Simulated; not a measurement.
# Cs2Sm2Mn2Se6, PBE: a self-consistent calculation at fixed positions

Program: an electronic-structure code (development build), plane waves with its own PAW datasets. The cell is disordered. It was generated, and needn't be a real material.

## Input

Lengths are in Å, energies in eV and positions fractional. Keys for the starting density, mixing and convergence are left out.

```yaml
crystal:
  lattice:
    - [7.177121, 0.7991, -2.017208]
    - [-0.69977, 7.987641, 1.344438]
    - [1.637758, -0.799959, 6.076363]
  atoms:
    - { symbol: Cs, position: [0.650616, 0.882768, 0.339458] }
    - { symbol: Cs, position: [0.94308, 0.444168, 0.802201] }
    - { symbol: Sm, position: [0.217409, 0.773064, 0.089153] }
    - { symbol: Sm, position: [0.879844, 0.986336, 0.838194] }
    - { symbol: Mn, position: [0.551945, 0.671495, 0.813739] }
    - { symbol: Mn, position: [0.277094, 0.143194, 0.85896] }
    - { symbol: Se, position: [0.518897, 0.488496, 0.442331] }
    - { symbol: Se, position: [0.123799, 0.020731, 0.44459] }
    - { symbol: Se, position: [0.273178, 0.375566, 0.172711] }
    - { symbol: Se, position: [0.24265, 0.707236, 0.573675] }
    - { symbol: Se, position: [0.925869, 0.560979, 0.303174] }
    - { symbol: Se, position: [0.582826, 0.212398, 0.646423] }
kpoints:
  mp_grid: { grid: [3, 3, 3], shift: [0.5, 0.5, 0.5] }
magnetization:
  spin_polarized: false
scf:
  occupations: { method: fermi_dirac }
  lower_state_search: "off"
hamiltonian:
  pseudopotentials: { kind: paw }
  xc: pbe
basis:
  ecutwfc: 420
```

## Result

- Free energy: -68430.2517 eV per cell, -5702.5210 eV per atom (its zero depends on the PAW datasets)
- Energy extrapolated to zero smearing: -68429.1468 eV per cell
- Valence electrons: 176
- k-points at the start of the run: 14
- Spin: not polarised

Electrons near each atom are the smooth valence density's integral over a sphere (radii in Å: Cs 1.40, Sm 1.40, Mn 1.40, Se 1.40). The spheres may overlap, only waves up to 11 Å⁻¹ are summed, and the values aren't ionic charges.

| Atom | Electrons |
|---|---|
| Cs 1 | 6.71 |
| Cs 2 | 6.72 |
| Sm 3 | 13.65 |
| Sm 4 | 13.67 |
| Mn 5 | 13.92 |
| Mn 6 | 13.89 |
| Se 7 | 14.80 |
| Se 8 | 14.80 |
| Se 9 | 14.79 |
| Se 10 | 14.82 |
| Se 11 | 14.86 |
| Se 12 | 14.90 |

Long-wave Fourier components of the smooth valence density, as its integral over the cell times exp(-iG·r), in electrons:

| h k l | d, Å | Re | Im |
|---|---|---|---|
| 0 1 0 | 8.128 | -8.33 | 11.1 |
| 1 0 0 | 7.494 | -5.12 | -29.2 |
| 0 0 1 | 6.342 | -16.1 | 9.45 |
| 1 -1 0 | 5.571 | 14.5 | -11.8 |
| 1 1 0 | 5.450 | 18.4 | 4.25 |
| 0 1 1 | 5.029 | 15.6 | 22.1 |
| 0 1 -1 | 4.971 | -0.72 | -24.3 |
| 1 0 -1 | 4.899 | 22.7 | 9.59 |
| 1 0 1 | 4.785 | -4.33 | -23.2 |
| 1 -1 -1 | 4.240 | 9.53 | 14.2 |
| 1 1 -1 | 4.153 | -28.8 | -15.5 |
| 1 -1 1 | 4.133 | 1.02 | 15.3 |
| 1 1 1 | 4.114 | -17.6 | 13.8 |
| 0 2 0 | 4.064 | 6.88 | -18.9 |

This state isn't known to be the ground state.
